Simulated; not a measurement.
# PtSb, r2SCAN: a self-consistent calculation at fixed positions

Program: an electronic-structure code (development build), plane waves with its own PAW datasets. The cell is a crystal's, with a point defect. It was generated, and needn't be a real material.

## Input

Lengths are in Å, energies in eV and positions fractional. Keys for the starting density, mixing and convergence are left out.

```yaml
crystal:
  lattice:
    - [-0.0008, 3.234055, 3.141233]
    - [3.182916, -0.064976, 3.20541]
    - [3.128478, 3.243793, -0.010538]
  atoms:
    - { symbol: Pt, position: [0.306838, 0.301966, 0.238717] }
    - { symbol: Sb, position: [0.010418, 0.039426, 0.952746] }
kpoints:
  mp_grid: { grid: [5, 5, 5], shift: [0.5, 0.5, 0.5] }
magnetization:
  spin_polarized: false
scf:
  occupations: { method: fermi_dirac, width: 0.0257 }
  lower_state_search: "off"
hamiltonian:
  pseudopotentials: { kind: paw }
  xc: r2scan
basis:
  ecutwfc: 500
```

## Result

- Free energy: -19035.3903 eV per cell, -9517.6952 eV per atom (its zero depends on the PAW datasets)
- Energy extrapolated to zero smearing: -19035.3869 eV per cell
- Valence electrons: 33
- k-points at the start of the run: 63
- Spin: not polarised

Electrons near each atom are the smooth valence density's integral over a sphere (radii in Å: Pt 1.40, Sb 1.40). The spheres may overlap, only waves up to 11 Å⁻¹ are summed, and the values aren't ionic charges.

| Atom | Electrons |
|---|---|
| Pt 1 | 16.87 |
| Sb 2 | 12.97 |

Long-wave Fourier components of the smooth valence density, as its integral over the cell times exp(-iG·r), in electrons:

| h k l | d, Å | Re | Im |
|---|---|---|---|
| 0 1 0 | 3.767 | 5.87 | -14.8 |
| 0 0 1 | 3.681 | 10.6 | -9.76 |
| 1 1 1 | 3.668 | 17.5 | 10.2 |
| 1 0 0 | 3.667 | 5.63 | -12.6 |
| 1 0 1 | 3.270 | -2.05 | 5.49 |
| 1 1 0 | 3.178 | -0.09 | 4.37 |
| 0 1 1 | 3.155 | -1.83 | 3.30 |
| 0 1 -1 | 2.306 | 13.2 | -6.63 |
| 1 -1 0 | 2.290 | 14.6 | 0.97 |
| 1 2 1 | 2.258 | 11.1 | -8.01 |
| 2 1 1 | 2.253 | 11.1 | -6.94 |
| 1 1 2 | 2.252 | 13.1 | -2.11 |
| 1 0 -1 | 2.221 | 13.1 | -5.49 |
| 1 -1 1 | 1.986 | 5.30 | -3.60 |

This state isn't known to be the ground state.
